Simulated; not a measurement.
# Ru8Fe4, r2SCAN with spin-orbit coupling: a self-consistent calculation at fixed positions

Program: an electronic-structure code (development build), plane waves with its own PAW datasets. The cell is a known structure type with other elements put in, at an estimated volume. It was generated, and needn't be a real material.

## Input

Lengths are in Å, energies in eV and positions fractional. Keys for the starting density, mixing and convergence are left out.

```yaml
crystal:
  lattice:
    - [5.741501, 0.0, 0.0]
    - [0.0, 4.216084, 0.0]
    - [0.0, 0.0, 7.881322]
  atoms:
    - { symbol: Ru, position: [0.167, 0.25, 0.577] }
    - { symbol: Ru, position: [0.333, 0.75, 0.077] }
    - { symbol: Ru, position: [0.667, 0.25, 0.923] }
    - { symbol: Ru, position: [0.833, 0.75, 0.423] }
    - { symbol: Ru, position: [0.026, 0.25, 0.2] }
    - { symbol: Ru, position: [0.474, 0.75, 0.7] }
    - { symbol: Ru, position: [0.526, 0.25, 0.3] }
    - { symbol: Ru, position: [0.974, 0.75, 0.8] }
    - { symbol: Fe, position: [0.73, 0.25, 0.6] }
    - { symbol: Fe, position: [0.77, 0.75, 0.1] }
    - { symbol: Fe, position: [0.23, 0.25, 0.9] }
    - { symbol: Fe, position: [0.27, 0.75, 0.4] }
kpoints:
  mp_grid: { grid: [3, 4, 3], shift: [0.5, 0.5, 0.5] }
magnetization:
  noncollinear: true
  spin_orbit: true
scf:
  occupations: { method: fermi_dirac }
hamiltonian:
  pseudopotentials: { kind: paw_fr }
  xc: r2scan
basis:
  ecutwfc: 500
```

## Result

- Free energy: -65000.9002 eV per cell, -5416.7417 eV per atom (its zero depends on the PAW datasets)
- Energy extrapolated to zero smearing: -65000.5707 eV per cell
- Valence electrons: 192
- k-points at the start of the run: 8
- Spin: spinor wavefunctions, with every site's spin moment under 0.01 μB

Electrons near each atom are the smooth valence density's integral over a sphere (radii in Å: Ru 1.40, Fe 1.40). The spheres may overlap, only waves up to 11 Å⁻¹ are summed, and the values aren't ionic charges.

| Atom | Electrons |
|---|---|
| Ru 1 | 14.94 |
| Ru 2 | 14.94 |
| Ru 3 | 14.94 |
| Ru 4 | 14.94 |
| Ru 5 | 14.83 |
| Ru 6 | 14.83 |
| Ru 7 | 14.83 |
| Ru 8 | 14.83 |
| Fe 9 | 15.69 |
| Fe 10 | 15.69 |
| Fe 11 | 15.69 |
| Fe 12 | 15.69 |

Long-wave Fourier components of the smooth valence density, as its integral over the cell times exp(-iG·r), in electrons:

| h k l | d, Å | Re | Im |
|---|---|---|---|
| 1 0 1 | 4.641 | -1.35 | 0.00 |
| 1 0 -1 | 4.641 | -1.35 | 0.00 |
| 0 0 2 | 3.941 | 4.68 | 0.00 |
| 0 1 1 | 3.718 | 7.82 | 0.00 |
| 0 1 -1 | 3.718 | -7.82 | 0.00 |
| 1 0 2 | 3.249 | 11.7 | 0.00 |
| 1 0 -2 | 3.249 | -11.7 | 0.00 |
| 1 1 1 | 3.121 | -8.99 | 0.00 |
| 1 1 -1 | 3.121 | -8.99 | 0.00 |
| 1 -1 1 | 3.121 | 8.99 | 0.00 |
| 1 -1 -1 | 3.121 | 8.99 | 0.00 |
| 2 0 0 | 2.871 | -26.7 | 0.00 |
| 2 0 1 | 2.697 | 9.58 | 0.00 |
| 2 0 -1 | 2.697 | -9.58 | 0.00 |

A later search on this cell and these settings reached a lower state, so the state above isn't the ground state.
